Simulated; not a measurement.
# MoBaRb2F6, a composed functional: a self-consistent calculation at fixed positions

Program: an electronic-structure code (development build), plane waves with its own PAW datasets. The cell is a known structure type with other elements put in, at an estimated volume. It was generated, and needn't be a real material.

## Input

Lengths are in Å, energies in eV and positions fractional. Keys for the starting density, mixing and convergence are left out.

```yaml
crystal:
  lattice:
    - [0.0, 4.422255, 4.422255]
    - [4.422255, 0.0, 4.422255]
    - [4.422255, 4.422255, 0.0]
  atoms:
    - { symbol: Mo, position: [0.0, 0.0, 0.0] }
    - { symbol: Ba, position: [0.5, 0.5, 0.5] }
    - { symbol: Rb, position: [0.25, 0.25, 0.25] }
    - { symbol: Rb, position: [0.75, 0.75, 0.75] }
    - { symbol: F, position: [0.773, 0.227, 0.227] }
    - { symbol: F, position: [0.227, 0.773, 0.227] }
    - { symbol: F, position: [0.227, 0.773, 0.773] }
    - { symbol: F, position: [0.773, 0.227, 0.773] }
    - { symbol: F, position: [0.227, 0.227, 0.773] }
    - { symbol: F, position: [0.773, 0.773, 0.227] }
kpoints:
  mp_grid: { grid: [4, 4, 4], shift: [0.0, 0.0, 0.0] }
magnetization:
  spin_polarized: false
scf:
  occupations: { method: methfessel_paxton, width: 0.0661 }
  lower_state_search: "off"
hamiltonian:
  pseudopotentials: { kind: paw }
  xc:
    exchange: { pbe: { weight: 1.0, kappa: 0.584, mu: 0.1655 } }
    correlation: lyp
basis:
  ecutwfc: 420
```

## Result

- Free energy: -22093.4185 eV per cell, -2209.3419 eV per atom (its zero depends on the PAW datasets)
- Energy extrapolated to zero smearing: -22093.4170 eV per cell
- Valence electrons: 84
- k-points at the start of the run: 8
- Spin: not polarised

Electrons near each atom are the smooth valence density's integral over a sphere (radii in Å: Mo 1.40, Ba 1.40, Rb 1.40, F 0.96). The spheres may overlap, only waves up to 11 Å⁻¹ are summed, and the values aren't ionic charges.

| Atom | Electrons |
|---|---|
| Mo 1 | 13.30 |
| Ba 2 | 7.57 |
| Rb 3 | 7.45 |
| Rb 4 | 7.45 |
| F 5 | 6.75 |
| F 6 | 6.75 |
| F 7 | 6.75 |
| F 8 | 6.75 |
| F 9 | 6.75 |
| F 10 | 6.75 |

Long-wave Fourier components of the smooth valence density, as its integral over the cell times exp(-iG·r), in electrons:

| h k l | d, Å | Re | Im |
|---|---|---|---|
| 0 0 1 | 5.106 | 10.1 | 0.00 |
| 0 1 0 | 5.106 | 10.1 | 0.00 |
| 1 0 0 | 5.106 | 10.1 | 0.00 |
| 1 1 1 | 5.106 | 10.1 | 0.00 |
| 0 1 1 | 4.422 | 17.5 | 0.00 |
| 1 0 1 | 4.422 | 17.5 | 0.00 |
| 1 1 0 | 4.422 | 17.5 | 0.00 |
| 0 1 -1 | 3.127 | 10.3 | 0.00 |
| 1 0 -1 | 3.127 | 10.3 | 0.00 |
| 1 1 2 | 3.127 | 10.3 | 0.00 |
| 1 2 1 | 3.127 | 10.3 | 0.00 |
| 1 -1 0 | 3.127 | 10.3 | 0.00 |
| 2 1 1 | 3.127 | 10.3 | 0.00 |
| 0 1 2 | 2.667 | 2.75 | 0.00 |

This state isn't known to be the ground state.
